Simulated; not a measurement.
# Mn2V2, PBE with spin-orbit coupling: a self-consistent calculation at fixed positions

Program: an electronic-structure code (development build), plane waves with its own PAW datasets. The cell is strained, with displaced atoms. It was generated, and needn't be a real material.

## Input

Lengths are in Å, energies in eV and positions fractional. Keys for the starting density, mixing and convergence are left out.

```yaml
crystal:
  lattice:
    - [3.050767, 0.046649, -2.943352]
    - [0.011835, 2.960236, -0.034814]
    - [3.012327, -0.02298, 2.904912]
  atoms:
    - { symbol: Mn, position: [0.00407, 0.921752, 0.021913], spin: 4.5, spin_axis: [0.71981, -0.00549, 0.69415] }
    - { symbol: Mn, position: [0.523186, 0.999771, 0.554105], spin: 4.5, spin_axis: [0.71981, -0.00549, 0.69415] }
    - { symbol: V, position: [0.938029, 0.432688, 0.462576], spin: 2, spin_axis: [0.71981, -0.00549, 0.69415] }
    - { symbol: V, position: [0.461003, 0.500978, 0.044554], spin: 2, spin_axis: [0.71981, -0.00549, 0.69415] }
kpoints:
  mp_grid: { grid: [4, 6, 4], shift: [0.5, 0.0, 0.5] }
magnetization:
  noncollinear: true
  spin_orbit: true
scf:
  occupations: { method: fermi_dirac }
hamiltonian:
  pseudopotentials: { kind: paw_fr }
  xc: pbe
basis:
  ecutwfc: 420
```

## Result

- Free energy: -13622.9536 eV per cell, -3405.7384 eV per atom (its zero depends on the PAW datasets)
- Energy extrapolated to zero smearing: -13622.9086 eV per cell
- Valence electrons: 56
- k-points at the start of the run: 96
- Spin: spinor wavefunctions, with every site's spin moment under 0.01 μB

Electrons near each atom are the smooth valence density's integral over a sphere (radii in Å: Mn 1.40, V 1.40). The spheres may overlap, only waves up to 11 Å⁻¹ are summed, and the values aren't ionic charges.

| Atom | Electrons |
|---|---|
| Mn 1 | 14.94 |
| Mn 2 | 14.93 |
| V 3 | 12.62 |
| V 4 | 12.48 |

Long-wave Fourier components of the smooth valence density, as its integral over the cell times exp(-iG·r), in electrons:

| h k l | d, Å | Re | Im |
|---|---|---|---|
| 1 0 0 | 4.236 | -0.33 | 2.90 |
| 0 0 1 | 4.182 | 0.47 | -2.78 |
| 1 0 1 | 3.031 | 4.44 | -11.3 |
| 0 1 0 | 2.959 | 3.69 | 1.57 |
| 1 0 -1 | 2.923 | 5.12 | -2.25 |
| 1 1 0 | 2.452 | 1.16 | 1.93 |
| 0 1 -1 | 2.429 | -1.08 | 1.73 |
| 0 1 1 | 2.403 | -1.20 | 12.2 |
| 1 -1 0 | 2.401 | -1.33 | -1.15 |
| 1 1 1 | 2.126 | 23.5 | 3.85 |
| 2 0 0 | 2.118 | 24.9 | 4.38 |
| 1 -1 1 | 2.110 | 25.0 | -7.42 |
| 1 1 -1 | 2.105 | 24.3 | 12.2 |
| 0 0 2 | 2.091 | 23.9 | -7.48 |

This state isn't known to be the ground state.
